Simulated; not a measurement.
# NiBr2, PBE: a self-consistent calculation at fixed positions

Program: an electronic-structure code (development build), plane waves with its own PAW datasets. The cell is a known structure type with other elements put in, then strained and with its atoms displaced. It was generated, and needn't be a real material.

## Input

Lengths are in Å, energies in eV and positions fractional. Keys for the starting density, mixing and convergence are left out.

```yaml
crystal:
  lattice:
    - [1.706887, 3.192772, -0.024523]
    - [-1.827005, 3.262122, 0.010896]
    - [-0.059178, -0.013145, 6.150556]
  atoms:
    - { symbol: Ni, position: [0.022269, 0.006515, 0.034026] }
    - { symbol: Br, position: [0.320249, 0.379275, 0.231237] }
    - { symbol: Br, position: [0.721408, 0.614468, 0.767956] }
kpoints:
  mp_grid: { grid: [6, 6, 3], shift: [0.0, 0.5, 0.0] }
magnetization:
  spin_polarized: false
scf:
  occupations: { method: fermi_dirac }
  lower_state_search: "off"
hamiltonian:
  pseudopotentials: { kind: paw }
  xc: pbe
basis:
  ecutwfc: 420
```

## Result

- Free energy: -11406.5983 eV per cell, -3802.1994 eV per atom (its zero depends on the PAW datasets)
- Energy extrapolated to zero smearing: -11406.5077 eV per cell
- Valence electrons: 32
- k-points at the start of the run: 54
- Spin: not polarised

Electrons near each atom are the smooth valence density's integral over a sphere (radii in Å: Ni 1.38, Br 1.40). The spheres may overlap, only waves up to 11 Å⁻¹ are summed, and the values aren't ionic charges.

| Atom | Electrons |
|---|---|
| Ni 1 | 17.48 |
| Br 2 | 6.15 |
| Br 3 | 6.02 |

Long-wave Fourier components of the smooth valence density, as the integral over the cell of the density times exp(-iG·r), in electrons:

| h k l | d, Å | Re | Im |
|---|---|---|---|
| 0 0 1 | 6.150 | 17.5 | -3.46 |
| 1 1 0 | 3.226 | 11.1 | -2.21 |
| 0 1 0 | 3.149 | 9.27 | -0.66 |
| 0 0 2 | 3.075 | 6.76 | -5.74 |
| 1 0 0 | 3.049 | 11.8 | -1.68 |
| 1 1 -1 | 2.862 | 8.34 | 1.01 |
| 1 1 1 | 2.851 | 16.5 | -5.57 |
| 0 1 1 | 2.820 | 8.93 | -3.41 |
| 0 1 -1 | 2.786 | 15.7 | 2.33 |
| 1 0 -1 | 2.753 | 17.2 | 0.41 |
| 1 0 1 | 2.711 | 7.64 | -3.90 |
| 1 1 -2 | 2.231 | 11.5 | 2.77 |
| 1 1 2 | 2.220 | 10.8 | -6.70 |
| 0 1 2 | 2.217 | 11.5 | -5.12 |

This state isn't known to be the ground state. Spin polarisation was switched off, and a magnetic state may lie much lower.
